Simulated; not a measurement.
# Cl6Cs2Ag2, r2SCAN: a self-consistent calculation at fixed positions

Program: an electronic-structure code (development build), plane waves with its own PAW datasets. The cell matches entry 1509779 of the Crystallography Open Database, at 1.043 times its volume per atom.

## Input

Lengths are in Å, energies in eV and positions fractional. Keys for the starting density, mixing and convergence are left out.

```yaml
crystal:
  lattice:
    - [0.0, 7.324736, 0.0]
    - [7.324736, 0.0, 0.0]
    - [3.662368, 3.662368, -5.48876]
  atoms:
    - { symbol: Cl, position: [0.2164, 0.2164, 0.0] }
    - { symbol: Cl, position: [0.2164, 0.7836, 0.0] }
    - { symbol: Cl, position: [0.7836, 0.7836, 0.0] }
    - { symbol: Cl, position: [0.7836, 0.2164, 0.0] }
    - { symbol: Cs, position: [0.75, 0.25, 0.5] }
    - { symbol: Cs, position: [0.25, 0.75, 0.5] }
    - { symbol: Ag, position: [0.5, 0.5, 0.0] }
    - { symbol: Ag, position: [0.0, 0.0, 0.0] }
    - { symbol: Cl, position: [0.2904, 0.2904, 0.4192] }
    - { symbol: Cl, position: [0.7096, 0.7096, 0.5808] }
kpoints:
  mp_grid: { grid: [3, 3, 4], shift: [0.5, 0.5, 0.0] }
magnetization:
  spin_polarized: false
scf:
  occupations: { method: fermi_dirac }
  lower_state_search: "off"
hamiltonian:
  pseudopotentials: { kind: paw }
  xc: r2scan
basis:
  ecutwfc: 500
```

## Result

- Free energy: -33093.7213 eV per cell, -3309.3721 eV per atom (its zero depends on the PAW datasets)
- Energy extrapolated to zero smearing: -33093.7186 eV per cell
- Valence electrons: 98
- k-points at the start of the run: 14
- Spin: not polarised

Electrons near each atom are the smooth valence density's integral over a sphere (radii in Å: Cl 1.28, Cs 1.40, Ag 1.40). The spheres may overlap, only waves up to 11 Å⁻¹ are summed, and the values aren't ionic charges.

| Atom | Electrons |
|---|---|
| Cl 1 | 6.27 |
| Cl 2 | 6.27 |
| Cl 3 | 6.27 |
| Cl 4 | 6.27 |
| Cs 5 | 6.67 |
| Cs 6 | 6.67 |
| Ag 7 | 18.07 |
| Ag 8 | 18.46 |
| Cl 9 | 6.27 |
| Cl 10 | 6.27 |

Long-wave Fourier components of the smooth valence density, as its integral over the cell times exp(-iG·r), in electrons:

| h k l | d, Å | Re | Im |
|---|---|---|---|
| 0 1 0 | 6.093 | 1.91 | 0.00 |
| 0 1 1 | 6.093 | 1.91 | 0.00 |
| 1 0 0 | 6.093 | 1.91 | 0.00 |
| 1 0 1 | 6.093 | 1.91 | 0.00 |
| 0 0 1 | 5.489 | 33.4 | 0.00 |
| 1 1 1 | 5.179 | 32.8 | 0.00 |
| 1 -1 0 | 5.179 | 32.8 | 0.00 |
| 1 1 0 | 3.767 | 30.0 | 0.00 |
| 1 1 2 | 3.767 | 30.0 | 0.00 |
| 1 -1 1 | 3.767 | 30.0 | 0.00 |
| 1 -1 -1 | 3.767 | 30.0 | 0.00 |
| 0 2 1 | 3.662 | 29.4 | 0.00 |
| 2 0 1 | 3.662 | 29.4 | 0.00 |
| 0 1 2 | 3.273 | 8.71 | 0.00 |

This state isn't known to be the ground state.
